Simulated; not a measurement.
# TeAg9S, PBE: a self-consistent calculation at fixed positions

Program: an electronic-structure code (development build), plane waves with its own PAW datasets. The system is an isolated atom, molecule or cluster in a periodic box.

## Input

Lengths are in Å, energies in eV and positions fractional. Keys for the starting density, mixing and convergence are left out.

```yaml
crystal:
  lattice:
    - [16.021906, 0.0, 0.0]
    - [0.0, 17.831597, 0.0]
    - [0.0, 0.0, 16.071509]
  atoms:
    - { symbol: Te, position: [0.531752544, 0.46597973, 0.49757647] }
    - { symbol: Ag, position: [0.344502483, 0.430684754, 0.500312267] }
    - { symbol: Ag, position: [0.421962408, 0.494854798, 0.650981841] }
    - { symbol: Ag, position: [0.478630137, 0.309539651, 0.507463262] }
    - { symbol: Ag, position: [0.397445202, 0.584126616, 0.49947231] }
    - { symbol: Ag, position: [0.544662131, 0.377913334, 0.656560788] }
    - { symbol: Ag, position: [0.458014288, 0.398686734, 0.350724962] }
    - { symbol: Ag, position: [0.510436356, 0.557878512, 0.343439212] }
    - { symbol: Ag, position: [0.655497517, 0.351349897, 0.497340468] }
    - { symbol: Ag, position: [0.632982091, 0.440252238, 0.351256512] }
    - { symbol: S, position: [0.526412003, 0.690460349, 0.370737136] }
kpoints:
  mp_grid: { grid: [1, 1, 1], shift: [0.0, 0.0, 0.0] }
magnetization:
  spin_polarized: false
scf:
  occupations: { method: fermi_dirac }
  lower_state_search: "off"
hamiltonian:
  pseudopotentials: { kind: paw }
  xc: pbe
basis:
  ecutwfc: 420
```

## Result

- Free energy: -76184.8487 eV per cell, -6925.8953 eV per atom (its zero depends on the PAW datasets)
- Energy extrapolated to zero smearing: -76184.6299 eV per cell
- Valence electrons: 193
- k-points at the start of the run: 1
- Spin: not polarised

Electrons near each atom are the smooth valence density's integral over a sphere (radii in Å: Te 1.40, Ag 1.40, S 1.32). The spheres may overlap, only waves up to 11 Å⁻¹ are summed, and the values aren't ionic charges.

| Atom | Electrons |
|---|---|
| Te 1 | 13.97 |
| Ag 2 | 17.87 |
| Ag 3 | 17.87 |
| Ag 4 | 17.89 |
| Ag 5 | 17.84 |
| Ag 6 | 17.89 |
| Ag 7 | 17.89 |
| Ag 8 | 17.96 |
| Ag 9 | 17.90 |
| Ag 10 | 17.90 |
| S 11 | 5.00 |

Long-wave Fourier components of the smooth valence density, as its integral over the cell times exp(-iG·r), in electrons:

| h k l | d, Å | Re | Im |
|---|---|---|---|
| 0 1 0 | 17.832 | -151 | -53.4 |
| 0 0 1 | 16.072 | -148 | -19.0 |
| 1 0 0 | 16.022 | -159 | -3.05 |
| 0 1 1 | 11.938 | 120 | 59.9 |
| 0 1 -1 | 11.938 | 106 | 28.4 |
| 1 1 0 | 11.918 | 137 | 48.2 |
| 1 -1 0 | 11.918 | 110 | -34.3 |
| 1 0 1 | 11.347 | 132 | 21.5 |
| 1 0 -1 | 11.347 | 108 | -9.33 |
| 1 1 1 | 9.573 | -123 | -53.6 |
| 1 1 -1 | 9.573 | -81.8 | -31.5 |
| 1 -1 1 | 9.573 | -83.0 | 10.3 |
| 1 -1 -1 | 9.573 | -75.1 | 38.8 |
| 0 2 0 | 8.916 | 61.8 | 66.5 |

This state isn't known to be the ground state.
